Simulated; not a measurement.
# O4Er4Se2, PBE: a self-consistent calculation at fixed positions

Program: an electronic-structure code (development build), plane waves with its own PAW datasets. The cell is strained, with displaced atoms. It was generated, and needn't be a real material.

## Input

Lengths are in Å, energies in eV and positions fractional. Keys for the starting density, mixing and convergence are left out.

```yaml
crystal:
  lattice:
    - [5.666559, 3.199353, -0.061964]
    - [-1.950821, 3.306685, -0.067533]
    - [3.813642, -0.189473, 6.72729]
  atoms:
    - { symbol: O, position: [0.361015, 0.311604, 0.617926] }
    - { symbol: O, position: [0.862594, 0.8101, 0.609717] }
    - { symbol: O, position: [0.140514, 0.200212, 0.384694] }
    - { symbol: O, position: [0.648752, 0.681612, 0.378657] }
    - { symbol: Er, position: [0.020149, 0.659772, 0.289052] }
    - { symbol: Er, position: [0.516135, 0.15068, 0.283711] }
    - { symbol: Er, position: [0.477997, 0.848565, 0.710746] }
    - { symbol: Er, position: [0.966562, 0.349528, 0.713805] }
    - { symbol: Se, position: [0.9956, 0.999274, 0.99865] }
    - { symbol: Se, position: [0.502151, 0.490045, 0.998406] }
kpoints:
  mp_grid: { grid: [3, 5, 3], shift: [0.5, 0.0, 0.0] }
magnetization:
  spin_polarized: false
scf:
  occupations: { method: fermi_dirac }
  lower_state_search: "off"
hamiltonian:
  pseudopotentials: { kind: paw }
  xc: pbe
basis:
  ecutwfc: 420
```

## Result

- Free energy: -61568.5228 eV per cell, -6156.8523 eV per atom (its zero depends on the PAW datasets)
- Energy extrapolated to zero smearing: -61567.4812 eV per cell
- Valence electrons: 144
- k-points at the start of the run: 23
- Spin: not polarised

Electrons near each atom are the smooth valence density's integral over a sphere (radii in Å: O 0.95, Er 1.40, Se 1.40). The spheres may overlap, only waves up to 11 Å⁻¹ are summed, and the values aren't ionic charges.

| Atom | Electrons |
|---|---|
| O 1 | 5.67 |
| O 2 | 5.71 |
| O 3 | 5.70 |
| O 4 | 5.68 |
| Er 5 | 20.15 |
| Er 6 | 20.09 |
| Er 7 | 20.10 |
| Er 8 | 20.11 |
| Se 9 | 15.14 |
| Se 10 | 15.18 |

Long-wave Fourier components of the smooth valence density, as its integral over the cell times exp(-iG·r), in electrons:

| h k l | d, Å | Re | Im |
|---|---|---|---|
| 0 0 1 | 6.720 | -5.91 | -0.05 |
| 1 0 0 | 5.901 | -0.02 | 1.61 |
| 1 0 1 | 5.811 | -1.95 | 0.23 |
| 0 1 -1 | 3.725 | -0.27 | -0.79 |
| 1 0 -1 | 3.724 | 0.58 | 0.46 |
| 1 0 2 | 3.657 | 1.43 | 1.60 |
| 0 1 0 | 3.655 | 0.11 | -0.34 |
| 0 0 2 | 3.360 | -29.9 | 0.03 |
| 1 -1 1 | 3.333 | -20.8 | -2.00 |
| 1 1 0 | 3.277 | -13.8 | 0.73 |
| 2 0 1 | 3.253 | -16.9 | -1.18 |
| 1 -1 2 | 3.011 | 73.0 | 2.61 |
| 1 1 -1 | 2.993 | -5.32 | -0.57 |
| 0 1 -2 | 2.967 | -0.02 | 0.48 |

This state isn't known to be the ground state.
